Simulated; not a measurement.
# C2H4Cl2F2, a composed functional: a self-consistent calculation at fixed positions

Program: an electronic-structure code (development build), plane waves with its own PAW datasets. The cell is a slab in vacuum. It was generated, and needn't be a real material.

## Input

Lengths are in Å, energies in eV and positions fractional. Keys for the starting density, mixing and convergence are left out.

```yaml
crystal:
  lattice:
    - [5.139382, 0.0, 0.0]
    - [2.163987, -6.573778, 0.0]
    - [0.0, 0.0, 20.27859697]
  atoms:
    - { symbol: C, position: [0.643165, 0.195764, 0.41916115] }
    - { symbol: C, position: [0.345378, 0.810639, 0.52649312] }
    - { symbol: H, position: [0.70484, 0.147871, 0.58083885] }
    - { symbol: H, position: [0.303897, 0.84433, 0.46983667] }
    - { symbol: H, position: [0.432653, 0.266665, 0.42546852] }
    - { symbol: H, position: [0.579024, 0.732762, 0.53253261] }
    - { symbol: Cl, position: [0.838899, 0.366205, 0.44544213] }
    - { symbol: Cl, position: [0.166573, 0.637102, 0.54837482] }
    - { symbol: F, position: [0.736429, 0.007486, 0.45719867] }
    - { symbol: F, position: [0.260264, 0.987666, 0.56223195] }
kpoints:
  mp_grid: { grid: [4, 3, 1], shift: [0.0, 0.5, 0.0] }
magnetization:
  spin_polarized: false
scf:
  occupations: { method: fermi_dirac }
  lower_state_search: "off"
hamiltonian:
  pseudopotentials: { kind: paw }
  xc: { exchange: r2scan, correlation: pbe }
efield:
  axis: 3
  dipole_correction: true
basis:
  ecutwfc: 500
```

## Result

- Free energy: -4347.9295 eV per cell, -434.7930 eV per atom (its zero depends on the PAW datasets)
- Energy extrapolated to zero smearing: -4347.8308 eV per cell
- Valence electrons: 40
- k-points at the start of the run: 7
- Spin: not polarised

Electrons near each atom are the smooth valence density's integral over a sphere (radii in Å: C 1.06, H 0.66, Cl 1.28, F 0.96). The spheres may overlap, only waves up to 11 Å⁻¹ are summed, and the values aren't ionic charges.

| Atom | Electrons |
|---|---|
| C 1 | 4.05 |
| C 2 | 4.57 |
| H 3 | 0.41 |
| H 4 | 0.79 |
| H 5 | 0.92 |
| H 6 | 0.81 |
| Cl 7 | 6.23 |
| Cl 8 | 6.37 |
| F 9 | 6.73 |
| F 10 | 6.85 |

Long-wave Fourier components of the smooth valence density, as its integral over the cell times exp(-iG·r), in electrons:

| h k l | d, Å | Re | Im |
|---|---|---|---|
| 0 0 1 | 20.279 | -37.2 | -0.61 |
| 0 0 2 | 10.139 | 29.5 | 0.90 |
| 0 0 3 | 6.760 | -18.9 | -0.75 |
| 0 1 0 | 6.574 | 8.62 | 0.28 |
| 0 1 1 | 6.253 | -13.4 | -0.05 |
| 0 1 -1 | 6.253 | -2.77 | -1.59 |
| 0 1 2 | 5.516 | 15.9 | 0.94 |
| 0 1 -2 | 5.516 | -2.91 | 3.51 |
| 0 0 4 | 5.070 | 7.70 | 0.26 |
| 1 0 0 | 4.882 | -1.06 | -0.18 |
| 1 0 1 | 4.746 | 8.80 | 0.92 |
| 1 0 -1 | 4.746 | -6.96 | -0.29 |
| 0 1 3 | 4.713 | -15.8 | -2.54 |
| 0 1 -3 | 4.713 | 7.33 | -5.24 |

This state isn't known to be the ground state.
